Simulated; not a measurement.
# LiF3Cl, a composed functional: a self-consistent calculation at fixed positions

Program: an electronic-structure code (development build), plane waves with its own PAW datasets. The system is an isolated atom, molecule or cluster in a periodic box.

## Input

Lengths are in Å, energies in eV and positions fractional. Keys for the starting density, mixing and convergence are left out.

```yaml
crystal:
  lattice:
    - [10.085191, 0.0, 0.0]
    - [0.0, 10.085191, 0.0]
    - [0.0, 0.0, 10.085191]
  atoms:
    - { symbol: Li, position: [0.5, 0.5, 0.5] }
    - { symbol: F, position: [0.595958842, 0.595958842, 0.595958842] }
    - { symbol: F, position: [0.595958842, 0.404041158, 0.404041158] }
    - { symbol: F, position: [0.404041158, 0.595958842, 0.404041158] }
    - { symbol: Cl, position: [0.364777218, 0.364777218, 0.635222782] }
kpoints:
  mp_grid: { grid: [1, 1, 1], shift: [0.0, 0.0, 0.0] }
magnetization:
  spin_polarized: true
scf:
  occupations: { method: fermi_dirac }
hamiltonian:
  pseudopotentials: { kind: paw }
  xc: { exchange: { slater: 0.25, b88: 0.75 }, correlation: lda }
basis:
  ecutwfc: 420
```

## Result

- Free energy: -3725.7329 eV per cell, -745.1466 eV per atom (its zero depends on the PAW datasets)
- Energy extrapolated to zero smearing: -3725.5484 eV per cell
- Valence electrons: 31
- k-points at the start of the run: 1
- Spin: collinear
- Total spin moment of the cell: about 3.0 μB

Electrons near each atom are the smooth valence density's integral over a sphere (radii in Å: Li 1.40, F 0.96, Cl 1.28). The spheres may overlap, only waves up to 11 Å⁻¹ are summed, and the values aren't ionic charges. The spin moments are the program's own, from other spheres that don't overlap.

| Atom | Electrons | Spin moment, μB |
|---|---|---|
| Li 1 | 5.60 | 0.00 |
| F 2 | 6.44 | 0.55 |
| F 3 | 6.44 | 0.55 |
| F 4 | 6.44 | 0.55 |
| Cl 5 | 5.81 | 0.75 |

Long-wave Fourier components of the smooth valence density, as its integral over the cell times exp(-iG·r), in electrons:

| h k l | d, Å | Re | Im |
|---|---|---|---|
| 0 0 1 | 10.085 | -24.0 | 0.86 |
| 0 1 0 | 10.085 | -24.0 | -0.86 |
| 1 0 0 | 10.085 | -24.0 | -0.86 |
| 0 1 1 | 7.131 | 20.1 | 0.00 |
| 0 1 -1 | 7.131 | 17.7 | -0.37 |
| 1 0 1 | 7.131 | 20.1 | 0.00 |
| 1 0 -1 | 7.131 | 17.7 | -0.37 |
| 1 1 0 | 7.131 | 17.7 | -0.37 |
| 1 -1 0 | 7.131 | 20.1 | 0.00 |
| 1 1 1 | 5.823 | -15.4 | -5.36 |
| 1 1 -1 | 5.823 | -14.0 | 8.10 |
| 1 -1 1 | 5.823 | -15.4 | 5.36 |
| 1 -1 -1 | 5.823 | -15.4 | -5.36 |
| 0 0 2 | 5.043 | 8.48 | 0.75 |

This state isn't known to be the ground state.
